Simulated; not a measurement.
# Cl8Sn4, PBE: a self-consistent calculation at fixed positions

Program: an electronic-structure code (development build), plane waves with its own PAW datasets. The cell is strained, with displaced atoms. It was generated, and needn't be a real material.

## Input

Lengths are in Å, energies in eV and positions fractional. Keys for the starting density, mixing and convergence are left out.

```yaml
crystal:
  lattice:
    - [7.498977, -0.069562, -0.085022]
    - [-0.082184, 8.607837, 0.151922]
    - [-0.048332, 0.073098, 4.406075]
  atoms:
    - { symbol: Cl, position: [0.999516, 0.855151, 0.276693] }
    - { symbol: Cl, position: [0.956584, 0.17806, 0.764861] }
    - { symbol: Cl, position: [0.514185, 0.64096, 0.238858] }
    - { symbol: Cl, position: [0.475107, 0.352238, 0.741576] }
    - { symbol: Cl, position: [0.672782, 0.064346, 0.283575] }
    - { symbol: Cl, position: [0.333738, 0.912941, 0.741626] }
    - { symbol: Cl, position: [0.145374, 0.409013, 0.221147] }
    - { symbol: Cl, position: [0.842039, 0.589356, 0.787073] }
    - { symbol: Sn, position: [0.240192, 0.073461, 0.282427] }
    - { symbol: Sn, position: [0.769696, 0.915298, 0.721481] }
    - { symbol: Sn, position: [0.718032, 0.420068, 0.240961] }
    - { symbol: Sn, position: [0.275221, 0.569026, 0.724021] }
kpoints:
  mp_grid: { grid: [3, 2, 4], shift: [0.0, 0.0, 0.5] }
magnetization:
  spin_polarized: false
scf:
  occupations: { method: fermi_dirac }
  lower_state_search: "off"
hamiltonian:
  pseudopotentials: { kind: paw }
  xc: pbe
basis:
  ecutwfc: 420
```

## Result

- Free energy: -32742.8704 eV per cell, -2728.5725 eV per atom (its zero depends on the PAW datasets)
- Energy extrapolated to zero smearing: -32742.8704 eV per cell
- Valence electrons: 112
- k-points at the start of the run: 12
- Spin: not polarised

Electrons near each atom are the smooth valence density's integral over a sphere (radii in Å: Cl 1.28, Sn 1.40). The spheres may overlap, only waves up to 11 Å⁻¹ are summed, and the values aren't ionic charges.

| Atom | Electrons |
|---|---|
| Cl 1 | 6.25 |
| Cl 2 | 6.21 |
| Cl 3 | 6.28 |
| Cl 4 | 6.29 |
| Cl 5 | 6.31 |
| Cl 6 | 6.26 |
| Cl 7 | 6.23 |
| Cl 8 | 6.24 |
| Sn 9 | 12.00 |
| Sn 10 | 12.11 |
| Sn 11 | 12.04 |
| Sn 12 | 12.07 |

Long-wave Fourier components of the smooth valence density, as the integral over the cell of the density times exp(-iG·r), in electrons:

| h k l | d, Å | Re | Im |
|---|---|---|---|
| 0 1 0 | 8.603 | -0.95 | -0.13 |
| 1 0 0 | 7.497 | -0.99 | 1.59 |
| 1 -1 0 | 5.704 | 8.82 | 1.45 |
| 1 1 0 | 5.601 | 7.01 | 0.83 |
| 0 0 1 | 4.403 | -4.54 | 0.08 |
| 0 2 0 | 4.301 | 26.5 | 3.26 |
| 0 1 1 | 3.975 | -17.4 | -2.41 |
| 0 1 -1 | 3.867 | 6.53 | 0.21 |
| 1 0 -1 | 3.833 | 0.58 | 1.67 |
| 1 0 1 | 3.761 | 1.53 | 2.49 |
| 1 -2 0 | 3.761 | 12.7 | -2.68 |
| 2 0 0 | 3.748 | -27.0 | 3.30 |
| 1 2 0 | 3.702 | -18.8 | -0.77 |
| 1 -1 -1 | 3.553 | 19.6 | -0.24 |

This state isn't known to be the ground state.
